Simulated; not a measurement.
# F6CoSn, LDA with spin-orbit coupling: a self-consistent calculation at fixed positions

Program: an electronic-structure code (development build), plane waves with its own PAW datasets. The cell matches entry 1537435 of the Crystallography Open Database, at 0.997 times its volume per atom.

## Input

Lengths are in Å, energies in eV and positions fractional. Keys for the starting density, mixing and convergence are left out.

```yaml
crystal:
  lattice:
    - [5.205389, 0.0, 0.0]
    - [-2.602694, 4.508001, 0.0]
    - [0.0, -3.00533, 4.639329]
  atoms:
    - { symbol: F, position: [0.421, 0.23, 0.249] }
    - { symbol: F, position: [0.019, 0.44, 0.249] }
    - { symbol: F, position: [0.809, 0.828, 0.249] }
    - { symbol: F, position: [0.579, 0.77, 0.751] }
    - { symbol: F, position: [0.981, 0.56, 0.751] }
    - { symbol: F, position: [0.191, 0.172, 0.751] }
    - { symbol: Co, position: [0.5, 0.0, 0.5], spin: 3, spin_axis: [0.0, -0.54369, 0.83929] }
    - { symbol: Sn, position: [0.0, 0.0, 0.0] }
kpoints:
  mp_grid: { grid: [4, 5, 4], shift: [0.5, 0.5, 0.5] }
magnetization:
  noncollinear: true
  spin_orbit: true
scf:
  occupations: { method: fermi_dirac }
hamiltonian:
  pseudopotentials: { kind: paw_fr }
  xc: lda
basis:
  ecutwfc: 420
```

## Result

- Free energy: -15704.7258 eV per cell, -1963.0907 eV per atom (its zero depends on the PAW datasets)
- Energy extrapolated to zero smearing: -15704.6326 eV per cell
- Valence electrons: 73
- k-points at the start of the run: 40
- Spin: spinor wavefunctions
- Total spin moment of the cell: about (0.0, -3.0, 0.0) μB

Electrons near each atom are the smooth valence density's integral over a sphere (radii in Å: F 0.96, Co 1.39, Sn 1.40). The spheres may overlap, only waves up to 11 Å⁻¹ are summed, and the values aren't ionic charges. The spin moments are the program's own, under a smooth weight round each atom that overlaps its neighbours', so an atom can show some of a neighbour's spin and they needn't add up to the total.

| Atom | Electrons | Spin moment (x, y, z), μB |
|---|---|---|
| F 1 | 6.66 | 0.00, -0.06, 0.00 |
| F 2 | 6.66 | 0.00, -0.06, 0.00 |
| F 3 | 6.66 | 0.00, -0.06, 0.00 |
| F 4 | 6.66 | 0.00, -0.06, 0.00 |
| F 5 | 6.66 | 0.00, -0.06, 0.00 |
| F 6 | 6.66 | 0.00, -0.06, 0.00 |
| Co 7 | 15.43 | 0.02, -2.59, 0.03 |
| Sn 8 | 12.89 | 0.00, -0.01, 0.00 |

Long-wave Fourier components of the smooth valence density, as its integral over the cell times exp(-iG·r), in electrons:

| h k l | d, Å | Re | Im |
|---|---|---|---|
| 0 0 1 | 4.639 | -3.68 | 0.00 |
| 1 0 0 | 4.289 | 1.96 | 0.00 |
| 1 -1 0 | 4.289 | 1.96 | 0.00 |
| 0 1 -1 | 4.289 | 1.96 | 0.00 |
| 0 1 0 | 3.784 | 18.8 | 0.00 |
| 1 0 -1 | 3.784 | 18.8 | 0.00 |
| 1 -1 1 | 3.784 | 18.8 | 0.00 |
| 1 0 1 | 2.754 | 22.8 | 0.00 |
| 1 -1 -1 | 2.754 | 22.8 | 0.00 |
| 0 1 -2 | 2.754 | 22.8 | 0.00 |
| 1 1 -1 | 2.603 | 5.33 | 0.00 |
| 1 -2 1 | 2.603 | 5.33 | 0.00 |
| 2 -1 0 | 2.603 | 5.33 | 0.00 |
| 0 1 1 | 2.369 | -8.90 | 0.00 |

This state isn't known to be the ground state.
